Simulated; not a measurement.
# SmB2, a composed functional: a self-consistent calculation at fixed positions

Program: an electronic-structure code (development build), plane waves with its own PAW datasets. The cell is a known structure type with other elements put in, then strained and with its atoms displaced. It was generated, and needn't be a real material.

## Input

Lengths are in Å, energies in eV and positions fractional. Keys for the starting density, mixing and convergence are left out.

```yaml
crystal:
  lattice:
    - [1.616275, 2.955663, -0.018619]
    - [-1.656895, 2.979115, -0.028448]
    - [0.011358, -0.031399, 3.858672]
  atoms:
    - { symbol: Sm, position: [0.968508, 0.022904, 0.997641] }
    - { symbol: B, position: [0.333951, 0.343992, 0.517861] }
    - { symbol: B, position: [0.649246, 0.701521, 0.499395] }
kpoints:
  mp_grid: { grid: [6, 6, 5], shift: [0.0, 0.5, 0.0] }
magnetization:
  spin_polarized: false
scf:
  occupations: { method: fermi_dirac }
  lower_state_search: standard
hamiltonian:
  pseudopotentials: { kind: paw }
  xc: { exchange: r2scan, correlation: pbesol }
basis:
  ecutwfc: 500
```

## Result

- Free energy: -8579.7842 eV per cell, -2859.9281 eV per atom (its zero depends on the PAW datasets)
- Energy extrapolated to zero smearing: -8579.7135 eV per cell
- Valence electrons: 22
- k-points at the start of the run: 90
- Spin: not polarised

Electrons near each atom are the smooth valence density's integral over a sphere (radii in Å: Sm 1.40, B 1.15). The spheres may overlap, only waves up to 11 Å⁻¹ are summed, and the values aren't ionic charges.

| Atom | Electrons |
|---|---|
| Sm 1 | 13.92 |
| B 2 | 2.95 |
| B 3 | 2.94 |

Long-wave Fourier components of the smooth valence density, as its integral over the cell times exp(-iG·r), in electrons:

| h k l | d, Å | Re | Im |
|---|---|---|---|
| 0 0 1 | 3.858 | 6.86 | 0.38 |
| 1 1 0 | 2.967 | 7.06 | 0.61 |
| 0 1 0 | 2.883 | 7.06 | -1.03 |
| 1 0 0 | 2.849 | 6.59 | 1.55 |
| 1 1 -1 | 2.370 | 7.60 | 0.22 |
| 1 1 1 | 2.334 | 7.20 | 0.31 |
| 0 1 -1 | 2.324 | 6.95 | -1.06 |
| 0 1 1 | 2.295 | 7.01 | -0.97 |
| 1 0 -1 | 2.295 | 6.98 | 1.23 |
| 1 0 1 | 2.289 | 7.10 | 1.31 |
| 0 0 2 | 1.929 | 5.34 | 0.05 |
| 1 2 0 | 1.703 | 3.86 | -0.39 |
| 2 1 0 | 1.683 | 3.67 | 0.85 |
| 1 -1 0 | 1.636 | 3.21 | 1.12 |

This state isn't known to be the ground state.
